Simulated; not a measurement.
# Cs2CdI4, a composed functional: a self-consistent calculation at fixed positions

Program: an electronic-structure code (development build), plane waves with its own PAW datasets. The cell is a known structure type with other elements put in, at an estimated volume. It was generated, and needn't be a real material.

## Input

Lengths are in Å, energies in eV and positions fractional. Keys for the starting density, mixing and convergence are left out.

```yaml
crystal:
  lattice:
    - [0.0, 5.696092, 0.0]
    - [5.696092, 0.0, 0.0]
    - [2.848046, 2.848046, -9.139737]
  atoms:
    - { symbol: Cs, position: [0.357, 0.357, 0.286] }
    - { symbol: Cs, position: [0.643, 0.643, 0.714] }
    - { symbol: Cd, position: [0.0, 0.0, 0.0] }
    - { symbol: I, position: [0.149, 0.149, 0.702] }
    - { symbol: I, position: [0.851, 0.851, 0.298] }
    - { symbol: I, position: [0.5, 0.0, 0.0] }
    - { symbol: I, position: [0.0, 0.5, 0.0] }
kpoints:
  mp_grid: { grid: [2, 2, 1], shift: [0, 0, 0] }
magnetization:
  spin_polarized: false
scf:
  occupations: { method: fermi_dirac, width: 0.0108 }
hamiltonian:
  pseudopotentials: { kind: paw }
  xc: { exchange: pbe, correlation: pbe, exx: { coeff: 0.303 } }
basis:
  ecutwfc: 420
```

## Result

The hybrid ran on the mesh above. Its free energy and density were then corrected to a 4×4×2 mesh, by adding the change that a PBE run showed between the two meshes.

- Free energy: -49687.4048 eV per cell, -7098.2007 eV per atom (its zero depends on the PAW datasets)
- Valence electrons: 106
- k-points at the start of the run: 3
- Spin: not polarised

Electrons near each atom are the smooth valence density's integral over a sphere (radii in Å: Cs 1.40, Cd 1.40, I 1.40). The spheres may overlap, only waves up to 11 Å⁻¹ are summed, and the values aren't ionic charges.

| Atom | Electrons |
|---|---|
| Cs 1 | 6.69 |
| Cs 2 | 6.69 |
| Cd 3 | 18.78 |
| I 4 | 15.18 |
| I 5 | 15.18 |
| I 6 | 15.22 |
| I 7 | 15.22 |

Long-wave Fourier components of the smooth valence density, as the integral over the cell of the density times exp(-iG·r), in electrons:

| h k l | d, Å | Re | Im |
|---|---|---|---|
| 0 0 1 | 9.140 | 38.0 | 0.00 |
| 0 1 0 | 5.438 | 26.6 | 0.00 |
| 0 1 1 | 5.438 | 26.6 | 0.00 |
| 1 0 0 | 5.438 | 26.6 | 0.00 |
| 1 0 1 | 5.438 | 26.6 | 0.00 |
| 0 0 2 | 4.570 | 11.4 | 0.00 |
| 0 1 2 | 4.161 | 0.46 | 0.00 |
| 0 1 -1 | 4.161 | 0.46 | 0.00 |
| 1 0 2 | 4.161 | 0.46 | 0.00 |
| 1 0 -1 | 4.161 | 0.46 | 0.00 |
| 1 1 1 | 4.028 | 25.0 | 0.00 |
| 1 -1 0 | 4.028 | 25.0 | 0.00 |
| 1 1 0 | 3.686 | -17.7 | 0.00 |
| 1 1 2 | 3.686 | -17.7 | 0.00 |

This state isn't known to be the ground state.
